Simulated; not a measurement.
# Si2Te4B, PBE: a self-consistent calculation at fixed positions

Program: an electronic-structure code (development build), plane waves with its own PAW datasets. The cell is a crystal's, with a point defect. It was generated, and needn't be a real material.

## Input

Lengths are in Å, energies in eV and positions fractional. Keys for the starting density, mixing and convergence are left out.

```yaml
crystal:
  lattice:
    - [6.400965, 3.75435, -0.146385]
    - [-2.110791, 3.714749, 0.138352]
    - [4.032678, 0.141394, 6.421709]
  atoms:
    - { symbol: Si, position: [0.005539, 0.967254, 0.987082] }
    - { symbol: Si, position: [0.512476, 0.511749, 0.006317] }
    - { symbol: Te, position: [0.015461, 0.626412, 0.281091] }
    - { symbol: Te, position: [0.540578, 0.126222, 0.246321] }
    - { symbol: Te, position: [0.479079, 0.888128, 0.737046] }
    - { symbol: Te, position: [0.967699, 0.369483, 0.723003] }
    - { symbol: B, position: [0.759383, 0.126186, 0.423415] }
kpoints:
  mp_grid: { grid: [3, 4, 3], shift: [0.5, 0.0, 0.5] }
magnetization:
  spin_polarized: false
scf:
  occupations: { method: fermi_dirac }
  lower_state_search: "off"
hamiltonian:
  pseudopotentials: { kind: paw }
  xc: pbe
basis:
  ecutwfc: 420
```

## Result

- Free energy: -29343.1132 eV per cell, -4191.8733 eV per atom (its zero depends on the PAW datasets)
- Energy extrapolated to zero smearing: -29343.0493 eV per cell
- Valence electrons: 75
- k-points at the start of the run: 19
- Spin: not polarised

Electrons near each atom are the smooth valence density's integral over a sphere (radii in Å: Si 1.40, Te 1.40, B 1.15). The spheres may overlap, only waves up to 11 Å⁻¹ are summed, and the values aren't ionic charges.

| Atom | Electrons |
|---|---|
| Si 1 | 2.76 |
| Si 2 | 2.82 |
| Te 3 | 13.93 |
| Te 4 | 14.01 |
| Te 5 | 13.94 |
| Te 6 | 13.93 |
| B 7 | 2.15 |

Long-wave Fourier components of the smooth valence density, as its integral over the cell times exp(-iG·r), in electrons:

| h k l | d, Å | Re | Im |
|---|---|---|---|
| 1 0 0 | 6.569 | 0.37 | 5.78 |
| 0 0 1 | 6.550 | -2.15 | -0.89 |
| 1 0 1 | 6.344 | -1.90 | -2.14 |
| 0 1 0 | 4.136 | 2.21 | -1.78 |
| 0 1 -1 | 3.979 | 1.07 | 0.19 |
| 1 0 -1 | 3.831 | -5.25 | -1.19 |
| 1 1 0 | 3.723 | -21.1 | 1.64 |
| 2 0 1 | 3.708 | -14.2 | -0.03 |
| 1 0 2 | 3.697 | 0.86 | 1.82 |
| 1 -1 1 | 3.672 | -16.2 | -1.52 |
| 1 -1 0 | 3.313 | -31.8 | 0.39 |
| 1 1 1 | 3.289 | 36.8 | -1.22 |
| 2 0 0 | 3.284 | 38.7 | -0.36 |
| 0 0 2 | 3.275 | -35.4 | -0.31 |

This state isn't known to be the ground state.
